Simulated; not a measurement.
# O6Ba2CCo, PBE +U: a self-consistent calculation at fixed positions

Program: an electronic-structure code (development build), plane waves with its own PAW datasets. The cell is a known structure type with other elements put in, then strained and with its atoms displaced. It was generated, and needn't be a real material.

## Input

Lengths are in Å, energies in eV and positions fractional. Keys for the starting density, mixing and convergence are left out.

```yaml
crystal:
  lattice:
    - [0.017747, 3.812543, 3.798292]
    - [3.872576, -0.018716, 3.834755]
    - [4.033613, 4.010042, -0.179753]
  atoms:
    - { symbol: O, position: [0.795878, 0.265258, 0.281903] }
    - { symbol: O, position: [0.283119, 0.759521, 0.239973] }
    - { symbol: O, position: [0.241113, 0.748608, 0.746159] }
    - { symbol: O, position: [0.69757, 0.276409, 0.735032] }
    - { symbol: O, position: [0.247885, 0.275622, 0.699763] }
    - { symbol: O, position: [0.730626, 0.783106, 0.250213] }
    - { symbol: Ba, position: [0.251496, 0.209015, 0.287609] }
    - { symbol: Ba, position: [0.74358, 0.741982, 0.728829] }
    - { symbol: C, position: [0.467777, 0.50431, 0.498281] }
    - { symbol: Co, position: [0.016534, 0.967729, 0.002283] }
kpoints:
  mp_grid: { grid: [4, 4, 4], shift: [0.5, 0.5, 0.0] }
magnetization:
  spin_polarized: true
scf:
  occupations: { method: fermi_dirac }
hamiltonian:
  pseudopotentials: { kind: paw }
  xc: pbe
  hubbard:
    projectors: all-electron-ortho-atomic
    sites: [{ species: Co, l: d, u: 7.12, j: 0.65 }]
basis:
  ecutwfc: 420
```

## Result

- Free energy: -20671.4446 eV per cell, -2067.1445 eV per atom (its zero depends on the PAW datasets)
- Energy extrapolated to zero smearing: -20671.3590 eV per cell
- Valence electrons: 77
- k-points at the start of the run: 32
- Spin: collinear
- Total spin moment of the cell: about 1.1 μB

Electrons near each atom are the smooth valence density's integral over a sphere (radii in Å: O 0.95, Ba 1.40, C 1.06, Co 1.39). The spheres may overlap, only waves up to 11 Å⁻¹ are summed, and the values aren't ionic charges. The spin moments are the program's own, from other spheres that don't overlap.

| Atom | Electrons | Spin moment, μB |
|---|---|---|
| O 1 | 5.51 | -0.29 |
| O 2 | 5.60 | -0.12 |
| O 3 | 5.60 | -0.20 |
| O 4 | 5.48 | -0.35 |
| O 5 | 5.59 | -0.11 |
| O 6 | 5.57 | -0.39 |
| Ba 7 | 7.55 | -0.02 |
| Ba 8 | 7.46 | -0.01 |
| C 9 | 3.21 | 0.12 |
| Co 10 | 16.84 | 2.32 |

Eigenvalues of the Hubbard occupation matrices (spin up; spin down):

- Co 10 3d: 0.93 0.96 0.99 0.99 0.99; 0.06 0.10 0.15 0.99 0.99

Long-wave Fourier components of the smooth valence density, as its integral over the cell times exp(-iG·r), in electrons:

| h k l | d, Å | Re | Im |
|---|---|---|---|
| 0 0 1 | 4.738 | 6.34 | -0.31 |
| 0 1 0 | 4.488 | 11.6 | 3.24 |
| 1 1 1 | 4.457 | 8.34 | 1.74 |
| 1 0 0 | 4.431 | 9.66 | -2.53 |
| 0 1 1 | 3.939 | 15.9 | 2.20 |
| 1 0 1 | 3.913 | 15.8 | -1.79 |
| 1 1 0 | 3.900 | 15.5 | -0.80 |
| 0 1 -1 | 2.840 | 11.5 | 8.65 |
| 1 1 2 | 2.839 | 12.2 | 4.88 |
| 1 0 -1 | 2.821 | 11.1 | 0.51 |
| 1 2 1 | 2.725 | 11.0 | 7.84 |
| 1 -1 0 | 2.717 | 10.4 | -2.64 |
| 2 1 1 | 2.691 | 9.99 | -2.90 |
| 0 1 2 | 2.437 | 10.2 | 1.14 |

This state isn't known to be the ground state.
